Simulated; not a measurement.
# Ca2H2Cl2, r2SCAN: a self-consistent calculation at fixed positions

Program: an electronic-structure code (development build), plane waves with its own PAW datasets. The cell is a known structure type with other elements put in, at an estimated volume. It was generated, and needn't be a real material.

## Input

Lengths are in Å, energies in eV and positions fractional. Keys for the starting density, mixing and convergence are left out.

```yaml
crystal:
  lattice:
    - [3.941016, 0.0, 0.0]
    - [0.0, 3.941016, 0.0]
    - [0.0, 0.0, 6.691077]
  atoms:
    - { symbol: Ca, position: [0.0, 0.5, 0.199] }
    - { symbol: Ca, position: [0.5, 0.0, 0.801] }
    - { symbol: H, position: [0.0, 0.0, 0.0] }
    - { symbol: H, position: [0.5, 0.5, 0.0] }
    - { symbol: Cl, position: [0.0, 0.5, 0.66] }
    - { symbol: Cl, position: [0.5, 0.0, 0.34] }
kpoints:
  mp_grid: { grid: [5, 5, 3], shift: [0.5, 0.5, 0.0] }
magnetization:
  spin_polarized: false
scf:
  occupations: { method: gaussian, width: 0.0429 }
  lower_state_search: "off"
hamiltonian:
  pseudopotentials: { kind: paw }
  xc: r2scan
basis:
  ecutwfc: 500
```

## Result

- Free energy: -5852.6707 eV per cell, -975.4451 eV per atom (its zero depends on the PAW datasets)
- Energy extrapolated to zero smearing: -5852.6707 eV per cell
- Valence electrons: 36
- k-points at the start of the run: 12
- Spin: not polarised

Electrons near each atom are the smooth valence density's integral over a sphere (radii in Å: Ca 1.40, H 0.66, Cl 1.28). The spheres may overlap, only waves up to 11 Å⁻¹ are summed, and the values aren't ionic charges.

| Atom | Electrons |
|---|---|
| Ca 1 | 8.35 |
| Ca 2 | 8.35 |
| H 3 | 0.67 |
| H 4 | 0.67 |
| Cl 5 | 6.27 |
| Cl 6 | 6.27 |

Long-wave Fourier components of the smooth valence density, as its integral over the cell times exp(-iG·r), in electrons:

| h k l | d, Å | Re | Im |
|---|---|---|---|
| 0 0 1 | 6.691 | 0.84 | 0.00 |
| 0 1 1 | 3.396 | 0.00 | 4.63 |
| 0 1 -1 | 3.396 | 0.00 | -4.63 |
| 1 0 1 | 3.396 | 0.00 | -4.63 |
| 1 0 -1 | 3.396 | 0.00 | 4.63 |
| 0 0 2 | 3.345 | -11.4 | 0.00 |
| 1 1 0 | 2.787 | -15.3 | 0.00 |
| 1 -1 0 | 2.787 | -15.3 | 0.00 |
| 1 1 1 | 2.572 | 1.32 | 0.00 |
| 1 1 -1 | 2.572 | 1.32 | 0.00 |
| 1 -1 1 | 2.572 | 1.32 | 0.00 |
| 1 -1 -1 | 2.572 | 1.32 | 0.00 |
| 0 1 2 | 2.550 | 0.00 | 10.6 |
| 0 1 -2 | 2.550 | 0.00 | -10.6 |

This state isn't known to be the ground state.
